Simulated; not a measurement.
# H, a composed functional: a self-consistent calculation at fixed positions

Program: an electronic-structure code (development build), plane waves with its own PAW datasets. The cell matches entry 1542173 of the Crystallography Open Database, at 1.050 times its volume per atom.

## Input

Lengths are in Å, energies in eV and positions fractional. Keys for the starting density, mixing and convergence are left out.

```yaml
crystal:
  lattice:
    - [-2.6473244, 2.6473244, 2.6473244]
    - [2.6473244, -2.6473244, 2.6473244]
    - [2.6473244, 2.6473244, -2.6473244]
  atoms:
    - { symbol: H, position: [0.0, 0.0, 0.0] }
kpoints:
  mp_grid: { grid: [5, 5, 5], shift: [0.0, 0.0, 0.0] }
magnetization:
  spin_polarized: false
scf:
  occupations: { method: fermi_dirac }
  lower_state_search: "off"
hamiltonian:
  pseudopotentials: { kind: paw }
  xc: { exchange: slater, correlation: pbe }
basis:
  ecutwfc: 420
```

## Result

- Free energy: -11.6223 eV per cell, -11.6223 eV per atom (its zero depends on the PAW datasets)
- Energy extrapolated to zero smearing: -11.5658 eV per cell
- Valence electrons: 1
- k-points at the start of the run: 10
- Spin: not polarised

Electrons near each atom are the smooth valence density's integral over a sphere (radii in Å: H 0.66). The spheres may overlap, only waves up to 11 Å⁻¹ are summed, and the values aren't ionic charges.

| Atom | Electrons |
|---|---|
| H 1 | 0.38 |

Long-wave Fourier components of the smooth valence density, as its integral over the cell times exp(-iG·r), in electrons:

| h k l | d, Å | Re | Im |
|---|---|---|---|
| 0 0 1 | 3.744 | 0.62 | 0.00 |
| 0 1 0 | 3.744 | 0.62 | 0.00 |
| 0 1 -1 | 3.744 | 0.62 | 0.00 |
| 1 0 0 | 3.744 | 0.62 | 0.00 |
| 1 0 -1 | 3.744 | 0.62 | 0.00 |
| 1 -1 0 | 3.744 | 0.62 | 0.00 |
| 1 1 -1 | 2.647 | 0.43 | 0.00 |
| 1 -1 1 | 2.647 | 0.43 | 0.00 |
| 1 -1 -1 | 2.647 | 0.43 | 0.00 |
| 0 1 1 | 2.162 | 0.32 | 0.00 |
| 0 1 -2 | 2.162 | 0.32 | 0.00 |
| 0 2 -1 | 2.162 | 0.32 | 0.00 |
| 1 0 1 | 2.162 | 0.32 | 0.00 |
| 1 0 -2 | 2.162 | 0.32 | 0.00 |

This state isn't known to be the ground state.
